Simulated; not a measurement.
# Na4O8Ga4, PBE: a self-consistent calculation at fixed positions

Program: an electronic-structure code (development build), plane waves with its own PAW datasets. The cell is strained, with displaced atoms. It was generated, and needn't be a real material.

## Input

Lengths are in Å, energies in eV and positions fractional. Keys for the starting density, mixing and convergence are left out.

```yaml
crystal:
  lattice:
    - [5.612665, -0.010551, -0.05332]
    - [-0.013829, 7.428808, -0.00684]
    - [-0.051381, -0.005029, 5.45644]
  atoms:
    - { symbol: Na, position: [0.534546, 0.895188, 0.997359] }
    - { symbol: Na, position: [0.448897, 0.111476, 0.525149] }
    - { symbol: Na, position: [0.978079, 0.369912, 0.484753] }
    - { symbol: Na, position: [0.07403, 0.633038, 0.987606] }
    - { symbol: O, position: [0.378056, 0.175758, 0.089064] }
    - { symbol: O, position: [0.619687, 0.85656, 0.593515] }
    - { symbol: O, position: [0.113575, 0.683685, 0.589376] }
    - { symbol: O, position: [0.897857, 0.322816, 0.076016] }
    - { symbol: O, position: [0.938111, 0.920259, 0.163745] }
    - { symbol: O, position: [0.060583, 0.072041, 0.68309] }
    - { symbol: O, position: [0.493808, 0.418487, 0.642713] }
    - { symbol: O, position: [0.459039, 0.565523, 0.15797] }
    - { symbol: Ga, position: [0.059283, 0.12839, 0.009197] }
    - { symbol: Ga, position: [0.923024, 0.894311, 0.51211] }
    - { symbol: Ga, position: [0.435534, 0.629982, 0.476665] }
    - { symbol: Ga, position: [0.54608, 0.374998, 0.995837] }
kpoints:
  mp_grid: { grid: [3, 3, 4], shift: [0.0, 0.5, 0.0] }
magnetization:
  spin_polarized: false
scf:
  occupations: { method: fermi_dirac }
  lower_state_search: "off"
hamiltonian:
  pseudopotentials: { kind: paw }
  xc: pbe
basis:
  ecutwfc: 420
```

## Result

- Free energy: -25625.5132 eV per cell, -1601.5946 eV per atom (its zero depends on the PAW datasets)
- Energy extrapolated to zero smearing: -25625.5132 eV per cell
- Valence electrons: 136
- k-points at the start of the run: 19
- Spin: not polarised

Electrons near each atom are the smooth valence density's integral over a sphere (radii in Å: Na 1.40, O 0.95, Ga 1.40). The spheres may overlap, only waves up to 11 Å⁻¹ are summed, and the values aren't ionic charges.

| Atom | Electrons |
|---|---|
| Na 1 | 8.35 |
| Na 2 | 8.44 |
| Na 3 | 8.28 |
| Na 4 | 8.35 |
| O 5 | 5.74 |
| O 6 | 5.72 |
| O 7 | 5.66 |
| O 8 | 5.72 |
| O 9 | 5.68 |
| O 10 | 5.78 |
| O 11 | 5.67 |
| O 12 | 5.80 |
| Ga 13 | 13.51 |
| Ga 14 | 13.34 |
| Ga 15 | 12.87 |
| Ga 16 | 13.08 |

Long-wave Fourier components of the smooth valence density, as the integral over the cell of the density times exp(-iG·r), in electrons:

| h k l | d, Å | Re | Im |
|---|---|---|---|
| 0 1 0 | 7.429 | 3.99 | -1.97 |
| 1 0 0 | 5.612 | -0.97 | -5.39 |
| 0 0 1 | 5.456 | 0.71 | 0.69 |
| 1 -1 0 | 4.486 | 19.1 | 5.60 |
| 1 1 0 | 4.470 | 16.2 | 4.49 |
| 0 1 -1 | 4.401 | 0.21 | -23.1 |
| 0 1 1 | 4.393 | -2.69 | -16.0 |
| 1 0 -1 | 3.949 | -1.01 | -1.39 |
| 1 0 1 | 3.875 | 1.80 | -0.71 |
| 0 2 0 | 3.714 | 4.44 | 1.68 |
| 1 -1 -1 | 3.489 | -4.55 | -7.63 |
| 1 1 -1 | 3.485 | 4.43 | -5.03 |
| 1 -1 1 | 3.442 | 3.11 | -9.99 |
| 1 1 1 | 3.430 | -0.96 | -9.29 |

This state isn't known to be the ground state.
